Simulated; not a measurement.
# Hf, a composed functional: a self-consistent calculation at fixed positions

Program: an electronic-structure code (development build), plane waves with its own PAW datasets. The system is an isolated atom, molecule or cluster in a periodic box.

## Input

Lengths are in Å, energies in eV and positions fractional. Keys for the starting density, mixing and convergence are left out.

```yaml
crystal:
  lattice:
    - [8.360964, 0.0, 0.0]
    - [0.0, 9.448152, 0.0]
    - [0.0, 0.0, 10.700744]
  atoms:
    - { symbol: Hf, position: [0.180259, 0.865632, 0.872111] }
kpoints:
  mp_grid: { grid: [1, 1, 1], shift: [0.0, 0.0, 0.0] }
magnetization:
  spin_polarized: false
scf:
  occupations: { method: fermi_dirac }
  lower_state_search: "off"
hamiltonian:
  pseudopotentials: { kind: paw }
  xc: { exchange: r2scan, correlation: pbe }
basis:
  ecutwfc: 500
```

## Result

- Free energy: -15722.6869 eV per cell, -15722.6869 eV per atom (its zero depends on the PAW datasets)
- Energy extrapolated to zero smearing: -15722.4367 eV per cell
- Valence electrons: 26
- k-points at the start of the run: 1
- Spin: not polarised

Electrons near each atom are the smooth valence density's integral over a sphere (radii in Å: Hf 1.40). The spheres may overlap, only waves up to 11 Å⁻¹ are summed, and the values aren't ionic charges.

| Atom | Electrons |
|---|---|
| Hf 1 | 23.65 |

Long-wave Fourier components of the smooth valence density, as its integral over the cell times exp(-iG·r), in electrons:

| h k l | d, Å | Re | Im |
|---|---|---|---|
| 0 0 1 | 10.701 | 17.3 | 17.9 |
| 0 1 0 | 9.448 | 16.4 | 18.4 |
| 1 0 0 | 8.361 | 10.3 | -22.0 |
| 0 1 1 | 7.082 | -1.82 | 23.6 |
| 0 1 -1 | 7.082 | 23.7 | 0.96 |
| 1 0 1 | 6.588 | 22.1 | -7.55 |
| 1 0 -1 | 6.588 | -8.35 | -21.8 |
| 1 1 0 | 6.261 | 22.2 | -6.58 |
| 1 -1 0 | 6.261 | -9.13 | -21.2 |
| 1 1 1 | 5.404 | 19.4 | 11.0 |
| 1 1 -1 | 5.404 | 10.3 | -19.8 |
| 1 -1 1 | 5.404 | 8.64 | -20.6 |
| 1 -1 -1 | 5.404 | -20.9 | -7.89 |
| 0 0 2 | 5.350 | -0.81 | 22.3 |

This state isn't known to be the ground state.
